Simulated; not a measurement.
# Sb2Ni2Sm, PBE +U with spin-orbit coupling: a self-consistent calculation at fixed positions

Program: an electronic-structure code (development build), plane waves with its own PAW datasets. The cell matches entry 1538978 of the Crystallography Open Database, at 0.982 times its volume per atom.

## Input

Lengths are in Å, energies in eV and positions fractional. Keys for the starting density, mixing and convergence are left out.

```yaml
crystal:
  lattice:
    - [-2.11739425, 2.11739425, 4.87383308]
    - [2.11739425, -2.11739425, 4.87383308]
    - [2.11739425, 2.11739425, -4.87383308]
  atoms:
    - { symbol: Sb, position: [0.375, 0.375, 0.0] }
    - { symbol: Sb, position: [0.625, 0.625, 0.0] }
    - { symbol: Ni, position: [0.75, 0.25, 0.5], spin: 2, spin_axis: [-0.37016, 0.37016, 0.85204] }
    - { symbol: Ni, position: [0.25, 0.75, 0.5], spin: 2, spin_axis: [-0.37016, 0.37016, 0.85204] }
    - { symbol: Sm, position: [0.0, 0.0, 0.0], spin: 5, spin_axis: [-0.37016, 0.37016, 0.85204] }
kpoints:
  mp_grid: { grid: [5, 5, 6], shift: [0.5, 0.5, 0.0] }
magnetization:
  noncollinear: true
  spin_orbit: true
scf:
  occupations: { method: gaussian, width: 0.0248 }
hamiltonian:
  pseudopotentials: { kind: paw_fr }
  xc: pbe
  hubbard:
    projectors: all-electron-ortho-atomic
    sites:
      - { species: Ni, l: d, u_eff: 1.75 }
      - { species: Sm, l: f, u_eff: 7.31 }
basis:
  ecutwfc: 420
```

## Result

- Free energy: -32905.7701 eV per cell, -6581.1540 eV per atom (its zero depends on the PAW datasets)
- Energy extrapolated to zero smearing: -32905.7698 eV per cell
- Valence electrons: 82
- k-points at the start of the run: 76
- Spin: spinor wavefunctions
- Total spin moment of the cell: about (-4.1, 4.3, -0.4) μB

Electrons near each atom are the smooth valence density's integral over a sphere (radii in Å: Sb 1.40, Ni 1.38, Sm 1.40). The spheres may overlap, only waves up to 11 Å⁻¹ are summed, and the values aren't ionic charges. The spin moments are the program's own, under a smooth weight round each atom that overlaps its neighbours', so an atom can show some of a neighbour's spin and they needn't add up to the total.

| Atom | Electrons | Spin moment (x, y, z), μB |
|---|---|---|
| Sb 1 | 13.71 | 0.01, -0.01, 0.00 |
| Sb 2 | 13.71 | 0.01, -0.01, 0.00 |
| Ni 3 | 18.05 | 0.01, -0.01, 0.00 |
| Ni 4 | 18.05 | 0.01, -0.01, 0.00 |
| Sm 5 | 13.95 | -3.76, 3.95, -0.34 |

Eigenvalues of the Hubbard occupation matrices (spin and orbital together):

- Ni 3 3d: 0.89 0.89 0.89 0.89 0.89 0.90 0.93 0.93 0.93 0.94
- Ni 4 3d: 0.89 0.89 0.89 0.89 0.89 0.90 0.93 0.93 0.93 0.94
- Sm 5 4f: 0.00 0.00 0.00 0.00 0.00 0.00 0.00 0.00 0.97 0.98 0.98 0.98 0.99 0.99

Long-wave Fourier components of the smooth valence density, as its integral over the cell times exp(-iG·r), in electrons:

| h k l | d, Å | Re | Im |
|---|---|---|---|
| 1 1 -1 | 4.874 | -19.8 | 0.00 |
| 0 1 0 | 3.884 | -4.19 | 0.00 |
| 0 1 -1 | 3.884 | -4.19 | 0.00 |
| 1 0 0 | 3.884 | -4.19 | 0.00 |
| 1 0 -1 | 3.884 | -4.19 | 0.00 |
| 0 0 1 | 2.994 | -0.82 | 0.00 |
| 1 -1 0 | 2.994 | -0.83 | 0.00 |
| 1 2 -2 | 2.578 | 18.5 | 0.00 |
| 1 2 -1 | 2.578 | 18.5 | 0.00 |
| 2 1 -1 | 2.578 | 18.5 | 0.00 |
| 2 1 -2 | 2.578 | 18.5 | 0.00 |
| 0 2 -1 | 2.551 | 32.5 | 0.00 |
| 1 1 0 | 2.551 | 32.5 | 0.00 |
| 1 1 -2 | 2.551 | 32.5 | 0.00 |

This state isn't known to be the ground state. An open f shell has many self-consistent states, and a run often ends in a higher one.
